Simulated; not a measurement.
# Mn2O4, PBE: a self-consistent calculation at fixed positions

Program: an electronic-structure code (development build), plane waves with its own PAW datasets. The cell is a known structure type with other elements put in, at an estimated volume. It was generated, and needn't be a real material.

## Input

Lengths are in Å, energies in eV and positions fractional. Keys for the starting density, mixing and convergence are left out.

```yaml
crystal:
  lattice:
    - [4.39349948, 0.0, 0.0]
    - [0.0, 4.39349948, 0.0]
    - [0.0, 0.0, 2.88807425]
  atoms:
    - { symbol: Mn, position: [0.0, 0.0, 0.0], spin: 4.5 }
    - { symbol: Mn, position: [0.5, 0.5, 0.5], spin: 4.5 }
    - { symbol: O, position: [0.304, 0.304, 0.0] }
    - { symbol: O, position: [0.696, 0.696, 0.0] }
    - { symbol: O, position: [0.804, 0.196, 0.5] }
    - { symbol: O, position: [0.196, 0.804, 0.5] }
kpoints:
  mp_grid: { grid: [4, 4, 6], shift: [0.0, 0.0, 0.5] }
magnetization:
  spin_polarized: true
scf:
  occupations: { method: gaussian, width: 0.0285 }
hamiltonian:
  pseudopotentials: { kind: paw }
  xc: pbe
basis:
  ecutwfc: 420
```

## Result

- Free energy: -10067.6330 eV per cell, -1677.9388 eV per atom (its zero depends on the PAW datasets)
- Energy extrapolated to zero smearing: -10067.6326 eV per cell
- Valence electrons: 54
- k-points at the start of the run: 48 (the crystal's symmetry wasn't imposed)
- Spin: collinear
- Total spin moment of the cell: about 0.0 μB

Electrons near each atom are the smooth valence density's integral over a sphere (radii in Å: Mn 1.40, O 0.95). The spheres may overlap, only waves up to 11 Å⁻¹ are summed, and the values aren't ionic charges. The spin moments are the program's own, from other spheres that don't overlap.

| Atom | Electrons | Spin moment, μB |
|---|---|---|
| Mn 1 | 15.91 | -2.23 |
| Mn 2 | 15.91 | 2.23 |
| O 3 | 5.73 | 0.05 |
| O 4 | 5.73 | 0.05 |
| O 5 | 5.73 | -0.05 |
| O 6 | 5.73 | -0.05 |

Long-wave Fourier components of the smooth valence density, as its integral over the cell times exp(-iG·r), in electrons:

| h k l | d, Å | Re | Im |
|---|---|---|---|
| 1 1 0 | 3.107 | 22.7 | 0.00 |
| 1 -1 0 | 3.107 | 22.7 | 0.00 |
| 0 1 1 | 2.413 | 12.6 | 0.00 |
| 0 1 -1 | 2.413 | 12.6 | 0.00 |
| 1 0 1 | 2.413 | 12.6 | 0.00 |
| 1 0 -1 | 2.413 | 12.6 | 0.00 |
| 0 2 0 | 2.197 | 5.79 | 0.00 |
| 2 0 0 | 2.197 | 5.79 | 0.00 |
| 1 1 1 | 2.115 | -11.6 | 0.00 |
| 1 1 -1 | 2.115 | -11.6 | 0.00 |
| 1 -1 1 | 2.115 | 11.6 | 0.00 |
| 1 -1 -1 | 2.115 | 11.6 | 0.00 |
| 1 2 0 | 1.965 | 6.99 | 0.00 |
| 1 -2 0 | 1.965 | -6.99 | 0.00 |

This state isn't known to be the ground state.
